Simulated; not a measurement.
# Y2Ir4, r2SCAN: a self-consistent calculation at fixed positions

Program: an electronic-structure code (development build), plane waves with its own PAW datasets. The cell is a slab in vacuum. It was generated, and needn't be a real material.

## Input

Lengths are in Å, energies in eV and positions fractional. Keys for the starting density, mixing and convergence are left out.

```yaml
crystal:
  lattice:
    - [5.467375, 0.0, 0.0]
    - [2.633205, 4.564956, 0.0]
    - [0.0, 0.0, 19.64667907]
  atoms:
    - { symbol: "Y", position: [0.203649, 0.173888, 0.51380971] }
    - { symbol: "Y", position: [0.538959, 0.544434, 0.56735691] }
    - { symbol: Ir, position: [0.669646, 0.689405, 0.43475047] }
    - { symbol: Ir, position: [0.707907, 0.197657, 0.43757757] }
    - { symbol: Ir, position: [0.193033, 0.690954, 0.43264309] }
    - { symbol: Ir, position: [0.873922, 0.870937, 0.54167516] }
kpoints:
  mp_grid: { grid: [4, 4, 1], shift: [0.0, 0.0, 0.0] }
magnetization:
  spin_polarized: false
scf:
  occupations: { method: cold, width: 0.0173 }
  lower_state_search: "off"
hamiltonian:
  pseudopotentials: { kind: paw }
  xc: r2scan
efield:
  axis: 3
  dipole_correction: true
  amplitude: -0.256
basis:
  ecutwfc: 500
```

## Result

- Free energy: -55511.7898 eV per cell, -9251.9650 eV per atom (its zero depends on the PAW datasets)
- Energy extrapolated to zero smearing: -55511.7899 eV per cell
- Valence electrons: 90
- k-points at the start of the run: 10
- Spin: not polarised

Electrons near each atom are the smooth valence density's integral over a sphere (radii in Å: Y 1.40, Ir 1.40). The spheres may overlap, only waves up to 11 Å⁻¹ are summed, and the values aren't ionic charges.

| Atom | Electrons |
|---|---|
| Y 1 | 8.86 |
| Y 2 | 8.86 |
| Ir 3 | 15.97 |
| Ir 4 | 16.03 |
| Ir 5 | 15.92 |
| Ir 6 | 15.95 |

Long-wave Fourier components of the smooth valence density, as its integral over the cell times exp(-iG·r), in electrons:

| h k l | d, Å | Re | Im |
|---|---|---|---|
| 0 0 1 | 19.647 | -82.9 | -10.3 |
| 0 0 2 | 9.823 | 63.6 | 17.9 |
| 0 0 3 | 6.549 | -37.5 | -20.8 |
| 0 0 4 | 4.912 | 11.1 | 18.6 |
| 1 0 0 | 4.736 | -0.88 | 16.4 |
| 1 1 0 | 4.645 | 13.2 | 10.5 |
| 1 0 1 | 4.604 | 2.00 | -13.2 |
| 1 0 -1 | 4.604 | -1.54 | -16.7 |
| 0 1 0 | 4.565 | 0.19 | 17.2 |
| 1 1 1 | 4.520 | -10.8 | -12.6 |
| 1 1 -1 | 4.520 | -12.3 | -6.88 |
| 0 1 1 | 4.447 | 1.41 | -13.3 |
| 0 1 -1 | 4.447 | -3.23 | -17.6 |
| 1 0 2 | 4.266 | -1.62 | 7.44 |

This state isn't known to be the ground state.
